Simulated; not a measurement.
# AgZr, a composed functional: a self-consistent calculation at fixed positions

Program: an electronic-structure code (development build), plane waves with its own PAW datasets. The cell is a known structure type with other elements put in, at an estimated volume. It was generated, and needn't be a real material.

## Input

Lengths are in Å, energies in eV and positions fractional. Keys for the starting density, mixing and convergence are left out.

```yaml
crystal:
  lattice:
    - [3.548844, 0.0, 0.0]
    - [0.0, 3.548844, 0.0]
    - [0.0, 0.0, 3.548844]
  atoms:
    - { symbol: Ag, position: [0.0, 0.0, 0.0] }
    - { symbol: Zr, position: [0.5, 0.5, 0.5] }
kpoints:
  mp_grid: { grid: [3, 3, 3], shift: [0, 0, 0] }
magnetization:
  spin_polarized: false
scf:
  occupations: { method: fermi_dirac }
hamiltonian:
  pseudopotentials: { kind: paw }
  xc:
    exchange: hjs_pbesol
    correlation: pbesol
    exx: { coeff: 0.219, omega: 0.201 }
basis:
  ecutwfc: 420
```

## Result

The hybrid ran on the mesh above. Its free energy and density were then corrected to a 5×5×5 mesh, by adding the change that a PBEsol run showed between the two meshes.

- Free energy: -11685.0151 eV per cell, -5842.5075 eV per atom (its zero depends on the PAW datasets)
- Valence electrons: 31
- k-points at the start of the run: 4
- Spin: not polarised

Electrons near each atom are the smooth valence density's integral over a sphere (radii in Å: Ag 1.40, Zr 1.40). The spheres may overlap, only waves up to 11 Å⁻¹ are summed, and the values aren't ionic charges.

| Atom | Electrons |
|---|---|
| Ag 1 | 18.15 |
| Zr 2 | 9.76 |

Long-wave Fourier components of the smooth valence density, as the integral over the cell of the density times exp(-iG·r), in electrons:

| h k l | d, Å | Re | Im |
|---|---|---|---|
| 0 0 1 | 3.549 | 7.16 | 0.00 |
| 0 1 0 | 3.549 | 7.16 | 0.00 |
| 1 0 0 | 3.549 | 7.16 | 0.00 |
| 0 1 1 | 2.509 | 15.4 | 0.00 |
| 0 1 -1 | 2.509 | 15.4 | 0.00 |
| 1 0 1 | 2.509 | 15.4 | 0.00 |
| 1 0 -1 | 2.509 | 15.4 | 0.00 |
| 1 1 0 | 2.509 | 15.4 | 0.00 |
| 1 -1 0 | 2.509 | 15.4 | 0.00 |
| 1 1 1 | 2.049 | 5.23 | 0.00 |
| 1 1 -1 | 2.049 | 5.23 | 0.00 |
| 1 -1 1 | 2.049 | 5.23 | 0.00 |
| 1 -1 -1 | 2.049 | 5.23 | 0.00 |
| 0 0 2 | 1.774 | 9.43 | 0.00 |

This state isn't known to be the ground state.
